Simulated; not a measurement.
# Se6Gd2Ba2Au2, a composed functional: a self-consistent calculation at fixed positions

Program: an electronic-structure code (development build), plane waves with its own PAW datasets. The cell matches entry 1510592 of the Crystallography Open Database, at 1.033 times its volume per atom.

## Input

Lengths are in Å, energies in eV and positions fractional. Keys for the starting density, mixing and convergence are left out.

```yaml
crystal:
  lattice:
    - [4.258089, 0.0, 0.0]
    - [2.129044, -7.094793, 0.0]
    - [0.0, 0.0, -10.773612]
  atoms:
    - { symbol: Se, position: [0.36044, 0.27912, 0.94863] }
    - { symbol: Se, position: [0.63956, 0.72088, 0.44863] }
    - { symbol: Se, position: [0.63956, 0.72088, 0.05137] }
    - { symbol: Se, position: [0.36044, 0.27912, 0.55137] }
    - { symbol: Gd, position: [0.0, 0.0, 0.0] }
    - { symbol: Gd, position: [0.0, 0.0, 0.5] }
    - { symbol: Ba, position: [0.75136, 0.49728, 0.75] }
    - { symbol: Ba, position: [0.24864, 0.50272, 0.25] }
    - { symbol: Se, position: [0.07916, 0.84168, 0.75] }
    - { symbol: Se, position: [0.92084, 0.15832, 0.25] }
    - { symbol: Au, position: [0.46505, 0.0699, 0.75] }
    - { symbol: Au, position: [0.53495, 0.9301, 0.25] }
kpoints:
  mp_grid: { grid: [5, 3, 2], shift: [0.5, 0.0, 0.5] }
magnetization:
  spin_polarized: false
scf:
  occupations: { method: gaussian, width: 0.1922 }
  lower_state_search: standard
hamiltonian:
  pseudopotentials: { kind: paw }
  xc: { exchange: r2scan, correlation: pbesol }
total_charge: -1
basis:
  ecutwfc: 500
```

## Result

- Free energy: -89918.5478 eV per cell, -7493.2123 eV per atom (its zero depends on the PAW datasets)
- Energy extrapolated to zero smearing: -89918.4689 eV per cell
- Valence electrons: 191
- k-points at the start of the run: 8
- Spin: not polarised

Electrons near each atom are the smooth valence density's integral over a sphere (radii in Å: Se 1.40, Gd 1.40, Ba 1.40, Au 1.40). The spheres may overlap, only waves up to 11 Å⁻¹ are summed, and the values aren't ionic charges.

| Atom | Electrons |
|---|---|
| Se 1 | 15.18 |
| Se 2 | 15.18 |
| Se 3 | 15.18 |
| Se 4 | 15.18 |
| Gd 5 | 15.80 |
| Gd 6 | 15.80 |
| Ba 7 | 7.34 |
| Ba 8 | 7.34 |
| Se 9 | 15.24 |
| Se 10 | 15.24 |
| Au 11 | 17.94 |
| Au 12 | 17.94 |

Long-wave Fourier components of the smooth valence density, as its integral over the cell times exp(-iG·r), in electrons:

| h k l | d, Å | Re | Im |
|---|---|---|---|
| 0 1 0 | 7.095 | 52.7 | 0.00 |
| 0 1 1 | 5.925 | 8.21 | 0.00 |
| 0 1 -1 | 5.925 | -8.21 | 0.00 |
| 0 0 2 | 5.387 | 0.59 | 0.00 |
| 0 1 2 | 4.290 | -11.1 | 0.00 |
| 0 1 -2 | 4.290 | -11.1 | 0.00 |
| 1 0 0 | 4.078 | -12.6 | 0.00 |
| 1 1 0 | 4.078 | -12.6 | 0.00 |
| 1 0 1 | 3.814 | 20.6 | 0.00 |
| 1 0 -1 | 3.814 | -20.6 | 0.00 |
| 1 1 1 | 3.814 | -20.6 | 0.00 |
| 1 1 -1 | 3.814 | 20.6 | 0.00 |
| 0 2 0 | 3.547 | -5.38 | 0.00 |
| 0 2 1 | 3.369 | -7.36 | 0.00 |

This state isn't known to be the ground state.
